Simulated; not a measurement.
# SbRuTl, PBE: a self-consistent calculation at fixed positions

Program: an electronic-structure code (development build), plane waves with its own PAW datasets. The cell is a known structure type with other elements put in, then strained and with its atoms displaced. It was generated, and needn't be a real material.

## Input

Lengths are in Å, energies in eV and positions fractional. Keys for the starting density, mixing and convergence are left out.

```yaml
crystal:
  lattice:
    - [-0.032414, 3.216394, 3.298695]
    - [3.479587, -0.147677, 3.413958]
    - [3.344342, 3.196413, -0.012433]
  atoms:
    - { symbol: Sb, position: [0.020115, 0.996609, 0.989972] }
    - { symbol: Ru, position: [0.508319, 0.490142, 0.50538] }
    - { symbol: Tl, position: [0.241879, 0.250993, 0.248427] }
kpoints:
  mp_grid: { grid: [5, 5, 5], shift: [0.5, 0.5, 0.0] }
magnetization:
  spin_polarized: false
scf:
  occupations: { method: fermi_dirac, width: 0.0882 }
  lower_state_search: "off"
hamiltonian:
  pseudopotentials: { kind: paw }
  xc: pbe
basis:
  ecutwfc: 420
```

## Result

- Free energy: -23804.0142 eV per cell, -7934.6714 eV per atom (its zero depends on the PAW datasets)
- Energy extrapolated to zero smearing: -23803.9555 eV per cell
- Valence electrons: 44
- k-points at the start of the run: 63
- Spin: not polarised

Electrons near each atom are the smooth valence density's integral over a sphere (radii in Å: Sb 1.40, Ru 1.40, Tl 1.40). The spheres may overlap, only waves up to 11 Å⁻¹ are summed, and the values aren't ionic charges.

| Atom | Electrons |
|---|---|
| Sb 1 | 13.01 |
| Ru 2 | 14.82 |
| Tl 3 | 11.48 |

Long-wave Fourier components of the smooth valence density, as its integral over the cell times exp(-iG·r), in electrons:

| h k l | d, Å | Re | Im |
|---|---|---|---|
| 0 1 0 | 4.028 | -1.19 | -9.41 |
| 1 0 0 | 3.848 | -0.76 | -9.31 |
| 0 0 1 | 3.820 | -1.05 | -7.49 |
| 1 1 1 | 3.796 | -1.59 | 8.34 |
| 0 1 1 | 3.424 | 12.6 | 1.11 |
| 1 1 0 | 3.360 | 12.5 | -1.23 |
| 1 0 1 | 3.276 | 12.3 | -1.97 |
| 1 2 1 | 2.433 | 20.3 | 0.42 |
| 1 -1 0 | 2.427 | 20.1 | -1.65 |
| 0 1 -1 | 2.390 | 19.8 | 0.36 |
| 1 0 -1 | 2.364 | 19.4 | -1.25 |
| 1 1 2 | 2.311 | 19.0 | 0.04 |
| 2 1 1 | 2.303 | 18.8 | -1.18 |
| 0 2 1 | 2.107 | -0.09 | 4.20 |

This state isn't known to be the ground state.
